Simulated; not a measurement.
# SAg, PBE: a self-consistent calculation at fixed positions

Program: an electronic-structure code (development build), plane waves with its own PAW datasets. The cell is a known structure type with other elements put in, at an estimated volume. It was generated, and needn't be a real material.

## Input

Lengths are in Å, energies in eV and positions fractional. Keys for the starting density, mixing and convergence are left out.

```yaml
crystal:
  lattice:
    - [0.0, 2.837568, 2.837568]
    - [2.837568, 0.0, 2.837568]
    - [2.837568, 2.837568, 0.0]
  atoms:
    - { symbol: S, position: [0.0, 0.0, 0.0] }
    - { symbol: Ag, position: [0.25, 0.25, 0.25] }
kpoints:
  mp_grid: { grid: [6, 6, 6], shift: [0.0, 0.0, 0.0] }
magnetization:
  spin_polarized: false
scf:
  occupations: { method: cold, width: 0.0239 }
  lower_state_search: "off"
hamiltonian:
  pseudopotentials: { kind: paw }
  xc: pbe
basis:
  ecutwfc: 420
```

## Result

- Free energy: -8492.3071 eV per cell, -4246.1536 eV per atom (its zero depends on the PAW datasets)
- Energy extrapolated to zero smearing: -8492.3067 eV per cell
- Valence electrons: 25
- k-points at the start of the run: 16
- Spin: not polarised

Electrons near each atom are the smooth valence density's integral over a sphere (radii in Å: S 1.32, Ag 1.40). The spheres may overlap, only waves up to 11 Å⁻¹ are summed, and the values aren't ionic charges.

| Atom | Electrons |
|---|---|
| S 1 | 5.31 |
| Ag 2 | 18.12 |

Long-wave Fourier components of the smooth valence density, as its integral over the cell times exp(-iG·r), in electrons:

| h k l | d, Å | Re | Im |
|---|---|---|---|
| 0 1 0 | 3.276 | 2.96 | -13.3 |
| 1 0 0 | 3.276 | 2.96 | -13.3 |
| 0 0 1 | 3.276 | 2.96 | -13.3 |
| 1 1 1 | 3.276 | 2.96 | 13.3 |
| 0 1 1 | 2.838 | -9.75 | 0.00 |
| 1 0 1 | 2.838 | -9.75 | 0.00 |
| 1 1 0 | 2.838 | -9.75 | 0.00 |
| 0 1 -1 | 2.006 | 9.20 | 0.00 |
| 1 0 -1 | 2.006 | 9.20 | 0.00 |
| 1 1 2 | 2.006 | 9.20 | 0.00 |
| 1 2 1 | 2.006 | 9.20 | 0.00 |
| 1 -1 0 | 2.006 | 9.20 | 0.00 |
| 2 1 1 | 2.006 | 9.20 | 0.00 |
| 0 2 1 | 1.711 | 0.26 | 6.54 |

This state isn't known to be the ground state.
